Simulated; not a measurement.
# BeFOB, PBE: a self-consistent calculation at fixed positions

Program: an electronic-structure code (development build), plane waves with its own PAW datasets. The system is an isolated atom, molecule or cluster in a periodic box.

## Input

Lengths are in Å, energies in eV and positions fractional. Keys for the starting density, mixing and convergence are left out.

```yaml
crystal:
  lattice:
    - [12.27229, 0.0, 0.0]
    - [0.0, 10.337578, 0.0]
    - [0.0, 0.0, 11.781807]
  atoms:
    - { symbol: Be, position: [0.503349242, 0.477913532, 0.412483931] }
    - { symbol: F, position: [0.604001678, 0.514923835, 0.442448791] }
    - { symbol: O, position: [0.407717256, 0.529889288, 0.483503076] }
    - { symbol: B, position: [0.395998322, 0.470110712, 0.587516069] }
kpoints:
  mp_grid: { grid: [1, 1, 1], shift: [0.0, 0.0, 0.0] }
magnetization:
  spin_polarized: false
scf:
  occupations: { method: fermi_dirac }
  lower_state_search: "off"
hamiltonian:
  pseudopotentials: { kind: paw }
  xc: pbe
basis:
  ecutwfc: 420
```

## Result

- Free energy: -1622.9841 eV per cell, -405.7460 eV per atom (its zero depends on the PAW datasets)
- Energy extrapolated to zero smearing: -1622.9841 eV per cell
- Valence electrons: 18
- k-points at the start of the run: 1
- Spin: not polarised

Electrons near each atom are the smooth valence density's integral over a sphere (radii in Å: Be 1.31, F 0.96, O 0.95, B 1.15). The spheres may overlap, only waves up to 11 Å⁻¹ are summed, and the values aren't ionic charges.

| Atom | Electrons |
|---|---|
| Be 1 | 4.73 |
| F 2 | 6.78 |
| O 3 | 5.83 |
| B 4 | 3.08 |

Long-wave Fourier components of the smooth valence density, as its integral over the cell times exp(-iG·r), in electrons:

| h k l | d, Å | Re | Im |
|---|---|---|---|
| 1 0 0 | 12.272 | -14.3 | -0.72 |
| 0 0 1 | 11.782 | -16.3 | -2.18 |
| 0 1 0 | 10.338 | -17.0 | 1.10 |
| 1 0 1 | 8.499 | 15.1 | 2.44 |
| 1 0 -1 | 8.499 | 10.9 | -1.23 |
| 1 1 0 | 7.906 | 13.5 | -0.41 |
| 1 -1 0 | 7.906 | 13.7 | 1.43 |
| 0 1 1 | 7.771 | 16.1 | 1.02 |
| 0 1 -1 | 7.771 | 14.8 | -3.37 |
| 1 1 1 | 6.565 | -14.8 | -1.43 |
| 1 1 -1 | 6.565 | -9.87 | 2.50 |
| 1 -1 1 | 6.565 | -13.9 | -3.11 |
| 1 -1 -1 | 6.565 | -10.9 | 0.32 |
| 2 0 0 | 6.136 | 5.62 | 1.00 |

This state isn't known to be the ground state.
